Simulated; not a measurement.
# O12W2Ba4Ni2, PBE +U: a self-consistent calculation at fixed positions

Program: an electronic-structure code (development build), plane waves with its own PAW datasets. The cell matches entry 1537303 of the Crystallography Open Database, at 1.000 times its volume per atom.

## Input

Lengths are in Å, energies in eV and positions fractional. Keys for the starting density, mixing and convergence are left out.

```yaml
crystal:
  lattice:
    - [4.03228909, 4.03228909, 8.06457819]
    - [8.06457819, 4.03228909, 4.03228909]
    - [4.03228909, 8.06457819, 4.03228909]
  atoms:
    - { symbol: O, position: [0.385, 0.845, 0.385] }
    - { symbol: O, position: [0.885, 0.345, 0.885] }
    - { symbol: O, position: [0.385, 0.385, 0.845] }
    - { symbol: O, position: [0.885, 0.885, 0.345] }
    - { symbol: O, position: [0.115, 0.655, 0.115] }
    - { symbol: O, position: [0.615, 0.155, 0.615] }
    - { symbol: O, position: [0.115, 0.115, 0.655] }
    - { symbol: O, position: [0.615, 0.615, 0.155] }
    - { symbol: O, position: [0.345, 0.885, 0.885] }
    - { symbol: O, position: [0.845, 0.385, 0.385] }
    - { symbol: O, position: [0.155, 0.615, 0.615] }
    - { symbol: O, position: [0.655, 0.115, 0.115] }
    - { symbol: W, position: [0.0, 0.0, 0.0] }
    - { symbol: W, position: [0.5, 0.5, 0.5] }
    - { symbol: Ba, position: [0.125, 0.125, 0.125] }
    - { symbol: Ba, position: [0.625, 0.625, 0.625] }
    - { symbol: Ba, position: [0.375, 0.375, 0.375] }
    - { symbol: Ba, position: [0.875, 0.875, 0.875] }
    - { symbol: Ni, position: [0.25, 0.25, 0.25] }
    - { symbol: Ni, position: [0.75, 0.75, 0.75] }
kpoints:
  mp_grid: { grid: [4, 4, 4], shift: [0.0, 0.0, 0.0] }
magnetization:
  spin_polarized: true
scf:
  occupations: { method: gaussian, width: 0.0199 }
hamiltonian:
  pseudopotentials: { kind: paw }
  xc: pbe
  hubbard:
    projectors: all-electron-ortho-atomic
    sites:
      - { species: Ni, l: d, u_eff: 3.43 }
      - { species: W, l: d, u_eff: 2.88 }
basis:
  ecutwfc: 420
```

## Result

- Free energy: -63063.1123 eV per cell, -3153.1556 eV per atom (its zero depends on the PAW datasets)
- Energy extrapolated to zero smearing: -63063.1123 eV per cell
- Valence electrons: 176
- k-points at the start of the run: 36 (the crystal's symmetry wasn't imposed)
- Spin: collinear
- Total spin moment of the cell: about 0.0 μB

Electrons near each atom are the smooth valence density's integral over a sphere (radii in Å: O 0.95, W 1.40, Ba 1.40, Ni 1.38). The spheres may overlap, only waves up to 11 Å⁻¹ are summed, and the values aren't ionic charges. The spin moments are the program's own, from other spheres that don't overlap.

| Atom | Electrons | Spin moment, μB |
|---|---|---|
| O 1 | 5.80 | -0.03 |
| O 2 | 5.80 | 0.03 |
| O 3 | 5.80 | -0.03 |
| O 4 | 5.80 | 0.03 |
| O 5 | 5.80 | -0.03 |
| O 6 | 5.80 | 0.03 |
| O 7 | 5.80 | -0.03 |
| O 8 | 5.80 | 0.03 |
| O 9 | 5.80 | 0.03 |
| O 10 | 5.80 | -0.03 |
| O 11 | 5.80 | 0.03 |
| O 12 | 5.80 | -0.03 |
| W 13 | 14.27 | 0.00 |
| W 14 | 14.27 | 0.00 |
| Ba 15 | 7.39 | 0.00 |
| Ba 16 | 7.39 | 0.00 |
| Ba 17 | 7.39 | 0.00 |
| Ba 18 | 7.39 | 0.00 |
| Ni 19 | 17.15 | -1.68 |
| Ni 20 | 17.15 | 1.68 |

Long-wave Fourier components of the smooth valence density, as its integral over the cell times exp(-iG·r), in electrons:

| h k l | d, Å | Re | Im |
|---|---|---|---|
| 0 1 1 | 4.656 | -2.81 | 0.00 |
| 1 0 1 | 4.656 | -2.81 | 0.00 |
| 1 1 0 | 4.656 | -2.81 | 0.00 |
| 2 2 2 | 4.656 | -2.81 | 0.00 |
| 1 1 2 | 4.032 | 48.8 | 0.00 |
| 1 2 1 | 4.032 | 48.8 | 0.00 |
| 2 1 1 | 4.032 | 48.8 | 0.00 |
| 0 1 -1 | 2.851 | 35.6 | 0.00 |
| 1 0 -1 | 2.851 | 35.6 | 0.00 |
| 1 -1 0 | 2.851 | 35.6 | 0.00 |
| 3 2 3 | 2.851 | 35.6 | 0.00 |
| 2 3 3 | 2.851 | 35.6 | 0.00 |
| 3 3 2 | 2.851 | 35.6 | 0.00 |
| 0 0 2 | 2.432 | -14.9 | 0.00 |

This state isn't known to be the ground state.
